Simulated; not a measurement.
# Pb2Re2Cl2O4, PBEsol: a self-consistent calculation at fixed positions

Program: an electronic-structure code (development build), plane waves with its own PAW datasets. The cell is a known structure type with other elements put in, at an estimated volume. It was generated, and needn't be a real material.

## Input

Lengths are in Å, energies in eV and positions fractional. Keys for the starting density, mixing and convergence are left out.

```yaml
crystal:
  lattice:
    - [-5.227066, 0.0, 0.0]
    - [0.0, -5.178762, 0.0]
    - [2.613533, 0.0, 5.770952]
  atoms:
    - { symbol: Pb, position: [0.385, 0.75, 0.77] }
    - { symbol: Pb, position: [0.615, 0.25, 0.23] }
    - { symbol: Re, position: [0.09, 0.75, 0.18] }
    - { symbol: Re, position: [0.91, 0.25, 0.82] }
    - { symbol: Cl, position: [0.75, 0.75, 0.5] }
    - { symbol: Cl, position: [0.25, 0.25, 0.5] }
    - { symbol: O, position: [0.75, 0.0, 0.0] }
    - { symbol: O, position: [0.25, 0.5, 0.0] }
    - { symbol: O, position: [0.25, 0.0, 0.0] }
    - { symbol: O, position: [0.75, 0.5, 0.0] }
kpoints:
  mp_grid: { grid: [4, 4, 3], shift: [0.0, 0.5, 0.0] }
magnetization:
  spin_polarized: false
scf:
  occupations: { method: fermi_dirac, width: 0.0101 }
  lower_state_search: "off"
hamiltonian:
  pseudopotentials: { kind: paw }
  xc: pbesol
basis:
  ecutwfc: 420
```

## Result

- Free energy: -49341.9313 eV per cell, -4934.1931 eV per atom (its zero depends on the PAW datasets)
- Energy extrapolated to zero smearing: -49341.9301 eV per cell
- Valence electrons: 96
- k-points at the start of the run: 14
- Spin: not polarised

Electrons near each atom are the smooth valence density's integral over a sphere (radii in Å: Pb 1.40, Re 1.40, Cl 1.28, O 0.95). The spheres may overlap, only waves up to 11 Å⁻¹ are summed, and the values aren't ionic charges.

| Atom | Electrons |
|---|---|
| Pb 1 | 12.11 |
| Pb 2 | 12.11 |
| Re 3 | 13.46 |
| Re 4 | 13.46 |
| Cl 5 | 6.16 |
| Cl 6 | 6.16 |
| O 7 | 5.67 |
| O 8 | 5.67 |
| O 9 | 5.67 |
| O 10 | 5.67 |

Long-wave Fourier components of the smooth valence density, as its integral over the cell times exp(-iG·r), in electrons:

| h k l | d, Å | Re | Im |
|---|---|---|---|
| 0 0 1 | 5.771 | 23.9 | 0.00 |
| 1 0 0 | 4.761 | 3.61 | 0.00 |
| 1 0 -1 | 4.761 | 3.62 | 0.00 |
| 0 1 1 | 3.854 | -0.18 | 0.00 |
| 0 1 -1 | 3.854 | 0.18 | 0.00 |
| 1 1 0 | 3.505 | 13.2 | 0.00 |
| 1 1 -1 | 3.505 | -13.2 | 0.00 |
| 1 -1 0 | 3.505 | -13.2 | 0.00 |
| 1 -1 -1 | 3.505 | 13.2 | 0.00 |
| 1 0 1 | 3.099 | 6.79 | 0.00 |
| 1 0 -2 | 3.099 | 6.79 | 0.00 |
| 0 0 2 | 2.885 | 0.30 | 0.00 |
| 1 1 1 | 2.659 | 30.5 | 0.00 |
| 1 1 -2 | 2.659 | -30.5 | 0.00 |

This state isn't known to be the ground state.
